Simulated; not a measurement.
# Y2Cr2O8, r2SCAN: a self-consistent calculation at fixed positions

Program: an electronic-structure code (development build), plane waves with its own PAW datasets. The cell is strained, with displaced atoms. It was generated, and needn't be a real material.

## Input

Lengths are in Å, energies in eV and positions fractional. Keys for the starting density, mixing and convergence are left out.

```yaml
crystal:
  lattice:
    - [-3.565572, 3.566525, 3.099362]
    - [3.567686, -3.591976, 3.130723]
    - [3.564767, 3.591171, -3.128318]
  atoms:
    - { symbol: "Y", position: [0.991144, 0.992236, 0.985037] }
    - { symbol: "Y", position: [0.769459, 0.283512, 0.522629] }
    - { symbol: Cr, position: [0.481848, 0.492874, 0.987235] }
    - { symbol: Cr, position: [0.265463, 0.750274, 0.497329] }
    - { symbol: O, position: [0.505571, 0.309827, 0.161383] }
    - { symbol: O, position: [0.097527, 0.409394, 0.324283] }
    - { symbol: O, position: [0.147788, 0.329842, 0.814485] }
    - { symbol: O, position: [0.074408, 0.764909, 0.682766] }
    - { symbol: O, position: [0.236704, 0.91025, 0.310484] }
    - { symbol: O, position: [0.646882, 0.484155, 0.802293] }
    - { symbol: O, position: [0.593443, 0.918825, 0.664632] }
    - { symbol: O, position: [0.670448, 0.8464, 0.202381] }
kpoints:
  mp_grid: { grid: [4, 4, 4], shift: [0.0, 0.5, 0.0] }
magnetization:
  spin_polarized: false
scf:
  occupations: { method: fermi_dirac }
  lower_state_search: "off"
hamiltonian:
  pseudopotentials: { kind: paw }
  xc: r2scan
basis:
  ecutwfc: 500
```

## Result

- Free energy: -19045.1539 eV per cell, -1587.0962 eV per atom (its zero depends on the PAW datasets)
- Energy extrapolated to zero smearing: -19044.9957 eV per cell
- Valence electrons: 98
- k-points at the start of the run: 32
- Spin: not polarised

Electrons near each atom are the smooth valence density's integral over a sphere (radii in Å: Y 1.40, Cr 1.40, O 0.95). The spheres may overlap, only waves up to 11 Å⁻¹ are summed, and the values aren't ionic charges.

| Atom | Electrons |
|---|---|
| Y 1 | 8.81 |
| Y 2 | 8.85 |
| Cr 3 | 16.60 |
| Cr 4 | 16.86 |
| O 5 | 5.73 |
| O 6 | 5.82 |
| O 7 | 5.89 |
| O 8 | 5.75 |
| O 9 | 5.75 |
| O 10 | 5.81 |
| O 11 | 5.92 |
| O 12 | 5.72 |

Long-wave Fourier components of the smooth valence density, as its integral over the cell times exp(-iG·r), in electrons:

| h k l | d, Å | Re | Im |
|---|---|---|---|
| 1 -1 0 | 5.053 | 0.38 | 1.16 |
| 0 0 1 | 5.052 | -1.11 | 2.59 |
| 0 1 -1 | 4.718 | -6.38 | -6.04 |
| 0 1 0 | 4.694 | -7.00 | 6.02 |
| 1 0 -1 | 4.691 | -4.14 | 3.91 |
| 1 0 0 | 4.680 | -6.73 | -7.70 |
| 1 -1 1 | 3.579 | 39.8 | 0.47 |
| 1 -1 -1 | 3.566 | 38.4 | -2.90 |
| 1 1 -1 | 3.115 | 0.59 | 1.98 |
| 1 -2 1 | 2.854 | -12.4 | -14.0 |
| 0 1 -2 | 2.853 | -9.07 | 10.1 |
| 1 -2 0 | 2.846 | -8.90 | 9.86 |
| 1 0 -2 | 2.844 | -13.6 | -11.7 |
| 1 0 1 | 2.837 | -11.5 | 8.89 |

This state isn't known to be the ground state.
